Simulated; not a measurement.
# RhAl2Se4, a composed functional: a self-consistent calculation at fixed positions

Program: an electronic-structure code (development build), plane waves with its own PAW datasets. The cell is a known structure type with other elements put in, at an estimated volume. It was generated, and needn't be a real material.

## Input

Lengths are in Å, energies in eV and positions fractional. Keys for the starting density, mixing and convergence are left out.

```yaml
crystal:
  lattice:
    - [0.0, 3.46614135, 0.0]
    - [6.52435264, -1.73307067, 0.0]
    - [2.79276961, 0.0, -5.52874206]
  atoms:
    - { symbol: Rh, position: [0.0, 0.0, 0.0] }
    - { symbol: Al, position: [0.7408, 0.4816, 0.3049] }
    - { symbol: Al, position: [0.2592, 0.5184, 0.6951] }
    - { symbol: Se, position: [0.6375, 0.275, 0.027] }
    - { symbol: Se, position: [0.3625, 0.725, 0.973] }
    - { symbol: Se, position: [0.1108, 0.2216, 0.5512] }
    - { symbol: Se, position: [0.8892, 0.7784, 0.4488] }
kpoints:
  mp_grid: { grid: [5, 3, 3], shift: [0.0, 0.0, 0.5] }
magnetization:
  spin_polarized: false
scf:
  occupations: { method: fermi_dirac }
  lower_state_search: "off"
hamiltonian:
  pseudopotentials: { kind: paw }
  xc: { exchange: pbe, correlation: vwn5 }
basis:
  ecutwfc: 420
```

## Result

- Free energy: -29588.5240 eV per cell, -4226.9320 eV per atom (its zero depends on the PAW datasets)
- Energy extrapolated to zero smearing: -29588.4855 eV per cell
- Valence electrons: 87
- k-points at the start of the run: 23
- Spin: not polarised

Electrons near each atom are the smooth valence density's integral over a sphere (radii in Å: Rh 1.40, Al 1.40, Se 1.40). The spheres may overlap, only waves up to 11 Å⁻¹ are summed, and the values aren't ionic charges.

| Atom | Electrons |
|---|---|
| Rh 1 | 16.44 |
| Al 2 | 2.38 |
| Al 3 | 2.38 |
| Se 4 | 15.25 |
| Se 5 | 15.25 |
| Se 6 | 15.36 |
| Se 7 | 15.36 |

Long-wave Fourier components of the smooth valence density, as its integral over the cell times exp(-iG·r), in electrons:

| h k l | d, Å | Re | Im |
|---|---|---|---|
| 0 1 0 | 5.824 | 11.7 | 0.00 |
| 0 0 1 | 5.529 | 14.5 | 0.00 |
| 0 1 1 | 5.408 | 10.4 | 0.00 |
| 0 1 -1 | 3.329 | 1.46 | 0.00 |
| 1 -1 0 | 3.322 | 14.3 | 0.00 |
| 1 0 0 | 3.322 | 14.3 | 0.00 |
| 0 2 1 | 3.251 | 14.0 | 0.00 |
| 0 1 2 | 3.096 | -8.65 | 0.00 |
| 1 0 1 | 3.025 | -11.0 | 0.00 |
| 1 -1 -1 | 3.025 | -11.0 | 0.00 |
| 0 2 0 | 2.912 | -29.2 | 0.00 |
| 0 0 2 | 2.764 | 45.8 | 0.00 |
| 0 2 2 | 2.704 | -26.4 | 0.00 |
| 1 0 -1 | 2.699 | -25.2 | 0.00 |

This state isn't known to be the ground state.
